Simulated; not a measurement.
# Sb4Nb2, a composed functional: a self-consistent calculation at fixed positions

Program: an electronic-structure code (development build), plane waves with its own PAW datasets. The cell is strained, with displaced atoms. It was generated, and needn't be a real material.

## Input

Lengths are in Å, energies in eV and positions fractional. Keys for the starting density, mixing and convergence are left out.

```yaml
crystal:
  lattice:
    - [0.009552, 3.636497, 0.002918]
    - [5.140622, -1.804784, 0.009202]
    - [-0.959207, 1.809972, -7.224174]
  atoms:
    - { symbol: Sb, position: [0.20075, 0.28983, 0.924299] }
    - { symbol: Sb, position: [0.877847, 0.797435, 0.00077] }
    - { symbol: Nb, position: [0.980397, 0.391708, 0.640989] }
    - { symbol: Nb, position: [0.122405, 0.61207, 0.314405] }
    - { symbol: Sb, position: [0.545636, 0.843376, 0.644577] }
    - { symbol: Sb, position: [0.364541, 0.171902, 0.353119] }
kpoints:
  mp_grid: { grid: [5, 4, 3], shift: [0.5, 0.5, 0.0] }
magnetization:
  spin_polarized: false
scf:
  occupations: { method: fermi_dirac, width: 0.0394 }
  lower_state_search: "off"
hamiltonian:
  pseudopotentials: { kind: paw }
  xc: { exchange: r2scan, correlation: pbesol }
basis:
  ecutwfc: 500
```

## Result

- Free energy: -35174.0023 eV per cell, -5862.3337 eV per atom (its zero depends on the PAW datasets)
- Energy extrapolated to zero smearing: -35173.9954 eV per cell
- Valence electrons: 86
- k-points at the start of the run: 30
- Spin: not polarised

Electrons near each atom are the smooth valence density's integral over a sphere (radii in Å: Sb 1.40, Nb 1.40). The spheres may overlap, only waves up to 11 Å⁻¹ are summed, and the values aren't ionic charges.

| Atom | Electrons |
|---|---|
| Sb 1 | 13.29 |
| Sb 2 | 13.17 |
| Nb 3 | 11.51 |
| Nb 4 | 11.18 |
| Sb 5 | 13.25 |
| Sb 6 | 13.32 |

Long-wave Fourier components of the smooth valence density, as its integral over the cell times exp(-iG·r), in electrons:

| h k l | d, Å | Re | Im |
|---|---|---|---|
| 0 0 1 | 7.224 | -2.77 | 4.30 |
| 0 1 0 | 5.099 | -2.64 | -0.62 |
| 0 1 -1 | 4.457 | 1.40 | 2.41 |
| 0 1 1 | 3.925 | 0.52 | 2.71 |
| 0 0 2 | 3.612 | 3.66 | 6.03 |
| 1 0 0 | 3.373 | 7.28 | -11.5 |
| 1 -1 1 | 3.361 | 2.89 | -2.44 |
| 1 0 1 | 3.303 | 2.92 | 2.71 |
| 1 -1 0 | 3.296 | 3.22 | 5.17 |
| 0 1 -2 | 3.154 | -11.2 | 2.84 |
| 1 0 -1 | 2.858 | 18.9 | 2.47 |
| 1 -1 2 | 2.847 | 31.7 | 9.59 |
| 0 1 2 | 2.777 | 16.9 | 0.53 |
| 1 0 2 | 2.735 | 24.9 | 6.57 |

This state isn't known to be the ground state.
